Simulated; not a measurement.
# Co2H4C2, PBE +U: a self-consistent calculation at fixed positions

Program: an electronic-structure code (development build), plane waves with its own PAW datasets. The cell is a known structure type with other elements put in, at an estimated volume. It was generated, and needn't be a real material.

## Input

Lengths are in Å, energies in eV and positions fractional. Keys for the starting density, mixing and convergence are left out.

```yaml
crystal:
  lattice:
    - [1.556338, 2.695653, 0.0]
    - [-1.556338, 2.695653, 0.0]
    - [0.0, 0.0, 9.097181]
  atoms:
    - { symbol: Co, position: [0.0, 0.0, 0.5] }
    - { symbol: Co, position: [0.0, 0.0, 0.0] }
    - { symbol: H, position: [0.6667, 0.6666, 0.3805] }
    - { symbol: H, position: [0.3334, 0.3333, 0.8805] }
    - { symbol: H, position: [0.6667, 0.6666, 0.1195] }
    - { symbol: H, position: [0.3333, 0.3333, 0.6195] }
    - { symbol: C, position: [0.6667, 0.6666, 0.25] }
    - { symbol: C, position: [0.3334, 0.3333, 0.75] }
kpoints:
  mp_grid: { grid: [7, 7, 2], shift: [0.0, 0.0, 0.5] }
magnetization:
  spin_polarized: false
scf:
  occupations: { method: fermi_dirac, width: 0.0894 }
  lower_state_search: "off"
hamiltonian:
  pseudopotentials: { kind: paw }
  xc: pbe
  hubbard:
    projectors: all-electron-ortho-atomic
    sites: [{ species: C, l: p, u_eff: 5.4 }]
basis:
  ecutwfc: 420
```

## Result

- Free energy: -10795.8235 eV per cell, -1349.4779 eV per atom (its zero depends on the PAW datasets)
- Energy extrapolated to zero smearing: -10795.7016 eV per cell
- Valence electrons: 46
- k-points at the start of the run: 49
- Spin: not polarised

Electrons near each atom are the smooth valence density's integral over a sphere (radii in Å: Co 1.39, H 0.66, C 1.06). The spheres may overlap, only waves up to 11 Å⁻¹ are summed, and the values aren't ionic charges.

| Atom | Electrons |
|---|---|
| Co 1 | 16.13 |
| Co 2 | 16.13 |
| H 3 | 0.74 |
| H 4 | 0.74 |
| H 5 | 0.74 |
| H 6 | 0.74 |
| C 7 | 3.54 |
| C 8 | 3.54 |

Eigenvalues of the Hubbard occupation matrices (for one spin):

- C 7 2p: 0.49 0.49 0.56
- C 8 2p: 0.49 0.49 0.56

Long-wave Fourier components of the smooth valence density, as its integral over the cell times exp(-iG·r), in electrons:

| h k l | d, Å | Re | Im |
|---|---|---|---|
| 0 0 2 | 4.549 | 23.3 | 0.00 |
| 1 0 0 | 2.696 | 20.6 | 0.00 |
| 0 1 0 | 2.696 | 20.6 | 0.00 |
| 1 1 0 | 2.696 | 20.6 | 0.00 |
| 0 1 1 | 2.585 | 4.38 | 0.00 |
| 0 1 -1 | 2.585 | -4.38 | 0.00 |
| 1 0 1 | 2.585 | 4.38 | 0.00 |
| 1 0 -1 | 2.585 | -4.38 | 0.00 |
| 1 1 1 | 2.585 | -4.38 | 0.00 |
| 1 1 -1 | 2.585 | 4.38 | 0.00 |
| 1 0 2 | 2.319 | 23.0 | 0.00 |
| 1 0 -2 | 2.319 | 23.0 | 0.00 |
| 0 1 2 | 2.319 | 23.0 | 0.00 |
| 0 1 -2 | 2.319 | 23.0 | 0.00 |

This state isn't known to be the ground state.
